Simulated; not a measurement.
# Cs2F6YRbP4H12, a composed functional: a self-consistent calculation at fixed positions

Program: an electronic-structure code (development build), plane waves with its own PAW datasets. The cell is a stack of two films. It was generated, and needn't be a real material.

## Input

Lengths are in Å, energies in eV and positions fractional. Keys for the starting density, mixing and convergence are left out.

```yaml
crystal:
  lattice:
    - [10.136651, 0.126118, 0.098147]
    - [1.039648, 6.42401, 0.093462]
    - [0.075056, 0.10392, 7.772877]
  atoms:
    - { symbol: Cs, position: [0.292445, 0.608497, 0.071112] }
    - { symbol: Cs, position: [0.025224, 0.233872, 0.283661] }
    - { symbol: F, position: [0.285816, 0.103252, 0.037225] }
    - { symbol: F, position: [0.778992, 0.578319, 0.089107] }
    - { symbol: F, position: [0.036421, 0.725153, 0.31977] }
    - { symbol: F, position: [0.537307, 0.260012, 0.267134] }
    - { symbol: F, position: [0.536792, 0.687953, 0.267235] }
    - { symbol: F, position: [0.780701, 0.131573, 0.0869] }
    - { symbol: "Y", position: [0.65857, 0.419851, 0.174299] }
    - { symbol: Rb, position: [0.38632, 0.047587, 0.391055] }
    - { symbol: P, position: [0.532305, 0.14588, 0.826379] }
    - { symbol: P, position: [0.787505, 0.635707, 0.584002] }
    - { symbol: P, position: [0.290602, 0.633498, 0.589554] }
    - { symbol: P, position: [0.040573, 0.138364, 0.832502] }
    - { symbol: H, position: [0.633791, 0.380048, 0.672181] }
    - { symbol: H, position: [0.287099, 0.575704, 0.82902] }
    - { symbol: H, position: [0.443382, 0.39427, 0.503775] }
    - { symbol: H, position: [0.289149, 0.20901, 0.829096] }
    - { symbol: H, position: [0.289834, 0.083619, 0.829011] }
    - { symbol: H, position: [0.946349, 0.885603, 0.677044] }
    - { symbol: H, position: [0.291772, 0.703806, 0.824445] }
    - { symbol: H, position: [0.125455, 0.89151, 0.498624] }
    - { symbol: H, position: [0.703116, 0.390775, 0.736132] }
    - { symbol: H, position: [0.69963, 0.887217, 0.905877] }
    - { symbol: H, position: [0.884975, 0.385077, 0.910977] }
    - { symbol: H, position: [0.880961, 0.893693, 0.734532] }
kpoints:
  mp_grid: { grid: [2, 3, 3], shift: [0.5, 0.5, 0.5] }
magnetization:
  spin_polarized: false
scf:
  occupations: { method: fermi_dirac, width: 0.1471 }
  lower_state_search: "off"
hamiltonian:
  pseudopotentials: { kind: paw }
  xc: { exchange: { pbe: 0.37, rpw86: 0.63 }, correlation: vwn5 }
basis:
  ecutwfc: 420
```

## Result

- Free energy: -27029.0839 eV per cell, -1039.5801 eV per atom (its zero depends on the PAW datasets)
- Energy extrapolated to zero smearing: -27028.6682 eV per cell
- Valence electrons: 112
- k-points at the start of the run: 9
- Spin: not polarised

Electrons near each atom are the smooth valence density's integral over a sphere (radii in Å: Cs 1.40, F 0.96, Y 1.40, Rb 1.40, P 1.39, H 0.66). The spheres may overlap, only waves up to 11 Å⁻¹ are summed, and the values aren't ionic charges.

| Atom | Electrons |
|---|---|
| Cs 1 | 6.78 |
| Cs 2 | 6.68 |
| F 3 | 6.66 |
| F 4 | 6.81 |
| F 5 | 6.58 |
| F 6 | 6.84 |
| F 7 | 6.73 |
| F 8 | 6.68 |
| Y 9 | 9.76 |
| Rb 10 | 7.50 |
| P 11 | 3.80 |
| P 12 | 3.75 |
| P 13 | 3.98 |
| P 14 | 3.77 |
| H 15 | 0.67 |
| H 16 | 0.79 |
| H 17 | 0.53 |
| H 18 | 0.74 |
| H 19 | 0.73 |
| H 20 | 0.75 |
| H 21 | 0.78 |
| H 22 | 0.51 |
| H 23 | 0.67 |
| H 24 | 0.46 |
| H 25 | 0.48 |
| H 26 | 0.75 |

Long-wave Fourier components of the smooth valence density, as its integral over the cell times exp(-iG·r), in electrons:

| h k l | d, Å | Re | Im |
|---|---|---|---|
| 1 0 0 | 9.986 | -11.6 | 1.90 |
| 0 0 1 | 7.770 | 14.5 | -32.8 |
| 0 1 0 | 6.409 | -5.38 | -8.71 |
| 1 0 1 | 6.176 | 5.78 | 14.5 |
| 1 0 -1 | 6.089 | -8.54 | -1.22 |
| 1 1 0 | 5.871 | 8.10 | -7.58 |
| 1 -1 0 | 5.016 | -0.63 | -19.0 |
| 0 1 1 | 5.009 | -4.10 | -2.66 |
| 2 0 0 | 4.993 | -4.81 | 1.15 |
| 0 1 -1 | 4.882 | 1.37 | -18.9 |
| 1 1 1 | 4.760 | -0.78 | -10.5 |
| 1 1 -1 | 4.612 | 10.5 | 0.32 |
| 2 1 0 | 4.314 | 3.46 | 5.12 |
| 1 -1 -1 | 4.240 | 10.6 | 0.09 |

This state isn't known to be the ground state.
